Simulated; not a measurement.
# Bi2Mg2Au, PBE: a self-consistent calculation at fixed positions

Program: an electronic-structure code (development build), plane waves with its own PAW datasets. The cell is a known structure type with other elements put in, then strained and with its atoms displaced. It was generated, and needn't be a real material.

## Input

Lengths are in Å, energies in eV and positions fractional. Keys for the starting density, mixing and convergence are left out.

```yaml
crystal:
  lattice:
    - [2.442011, 4.10792, 0.030655]
    - [-2.091598, 3.905609, 0.058985]
    - [-0.047916, 0.087535, 7.732517]
  atoms:
    - { symbol: Bi, position: [0.362747, 0.309561, 0.259901] }
    - { symbol: Bi, position: [0.707984, 0.622143, 0.736843] }
    - { symbol: Mg, position: [0.325724, 0.308468, 0.630674] }
    - { symbol: Mg, position: [0.68787, 0.657663, 0.365203] }
    - { symbol: Au, position: [0.004479, 0.996253, 0.990841] }
kpoints:
  mp_grid: { grid: [5, 5, 3], shift: [0.5, 0.0, 0.0] }
magnetization:
  spin_polarized: false
scf:
  occupations: { method: fermi_dirac, width: 0.0365 }
  lower_state_search: "off"
hamiltonian:
  pseudopotentials: { kind: paw }
  xc: pbe
basis:
  ecutwfc: 420
```

## Result

- Free energy: -41788.8552 eV per cell, -8357.7710 eV per atom (its zero depends on the PAW datasets)
- Energy extrapolated to zero smearing: -41788.8447 eV per cell
- Valence electrons: 69
- k-points at the start of the run: 38
- Spin: not polarised

Electrons near each atom are the smooth valence density's integral over a sphere (radii in Å: Bi 1.40, Mg 1.40, Au 1.40). The spheres may overlap, only waves up to 11 Å⁻¹ are summed, and the values aren't ionic charges.

| Atom | Electrons |
|---|---|
| Bi 1 | 12.97 |
| Bi 2 | 12.97 |
| Mg 3 | 9.03 |
| Mg 4 | 9.05 |
| Au 5 | 17.60 |

Long-wave Fourier components of the smooth valence density, as its integral over the cell times exp(-iG·r), in electrons:

| h k l | d, Å | Re | Im |
|---|---|---|---|
| 0 0 1 | 7.731 | 3.17 | 0.82 |
| 1 0 0 | 4.092 | -1.63 | 2.01 |
| 1 1 0 | 3.994 | -5.11 | -0.61 |
| 0 0 2 | 3.865 | -7.19 | 1.19 |
| 0 1 0 | 3.793 | -3.75 | -2.75 |
| 1 0 -1 | 3.618 | 24.4 | -4.83 |
| 1 0 1 | 3.616 | 12.4 | 3.36 |
| 1 1 1 | 3.583 | 28.0 | 0.55 |
| 1 1 -1 | 3.515 | 12.7 | 0.22 |
| 0 1 1 | 3.436 | 13.5 | -0.41 |
| 0 1 -1 | 3.375 | 22.8 | 2.22 |
| 1 0 -2 | 2.811 | 28.5 | -3.57 |
| 1 1 2 | 2.811 | 27.4 | 2.34 |
| 1 0 2 | 2.809 | 7.65 | -0.57 |

This state isn't known to be the ground state.
